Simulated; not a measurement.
# Y2K2S4, r2SCAN: a self-consistent calculation at fixed positions

Program: an electronic-structure code (development build), plane waves with its own PAW datasets. The cell is strained, with displaced atoms. It was generated, and needn't be a real material.

## Input

Lengths are in Å, energies in eV and positions fractional. Keys for the starting density, mixing and convergence are left out.

```yaml
crystal:
  lattice:
    - [6.09615, 3.706528, 0.111375]
    - [-1.961456, 3.584255, -0.043199]
    - [0.104891, -2.419421, 7.395168]
  atoms:
    - { symbol: "Y", position: [0.250346, 0.701678, 0.507846] }
    - { symbol: "Y", position: [0.762994, 0.253525, 0.500229] }
    - { symbol: K, position: [0.990546, 0.989822, 0.002621] }
    - { symbol: K, position: [0.484796, 0.508997, 0.005095] }
    - { symbol: S, position: [0.110199, 0.361349, 0.705865] }
    - { symbol: S, position: [0.634988, 0.808868, 0.70429] }
    - { symbol: S, position: [0.349668, 0.087893, 0.287576] }
    - { symbol: S, position: [0.89379, 0.647241, 0.306136] }
kpoints:
  mp_grid: { grid: [3, 5, 3], shift: [0.5, 0.5, 0.0] }
magnetization:
  spin_polarized: false
scf:
  occupations: { method: gaussian, width: 0.0343 }
  lower_state_search: "off"
hamiltonian:
  pseudopotentials: { kind: paw }
  xc: r2scan
basis:
  ecutwfc: 500
```

## Result

- Free energy: -14444.6283 eV per cell, -1805.5785 eV per atom (its zero depends on the PAW datasets)
- Energy extrapolated to zero smearing: -14444.6283 eV per cell
- Valence electrons: 64
- k-points at the start of the run: 23
- Spin: not polarised

Electrons near each atom are the smooth valence density's integral over a sphere (radii in Å: Y 1.40, K 1.40, S 1.32). The spheres may overlap, only waves up to 11 Å⁻¹ are summed, and the values aren't ionic charges.

| Atom | Electrons |
|---|---|
| Y 1 | 8.74 |
| Y 2 | 8.77 |
| K 3 | 7.86 |
| K 4 | 7.84 |
| S 5 | 5.42 |
| S 6 | 5.39 |
| S 7 | 5.37 |
| S 8 | 5.42 |

Long-wave Fourier components of the smooth valence density, as the integral over the cell of the density times exp(-iG·r), in electrons:

| h k l | d, Å | Re | Im |
|---|---|---|---|
| 0 0 1 | 7.388 | -8.99 | 0.13 |
| 1 0 0 | 7.070 | 2.41 | -0.75 |
| 1 0 -1 | 5.468 | -0.20 | -0.36 |
| 1 0 1 | 4.810 | -2.44 | -0.70 |
| 0 1 -1 | 3.956 | 2.48 | 2.38 |
| 0 1 0 | 3.911 | -2.31 | 2.17 |
| 0 0 2 | 3.694 | 12.4 | -1.10 |
| 1 1 -1 | 3.568 | 2.18 | 0.40 |
| 2 0 0 | 3.535 | -0.81 | 2.63 |
| 1 0 -2 | 3.460 | 0.41 | -0.47 |
| 1 1 0 | 3.432 | 10.1 | -0.12 |
| 1 -1 0 | 3.413 | 1.04 | 2.59 |
| 2 0 -1 | 3.360 | 10.4 | 0.80 |
| 1 -1 1 | 3.347 | 9.98 | -0.10 |

This state isn't known to be the ground state.
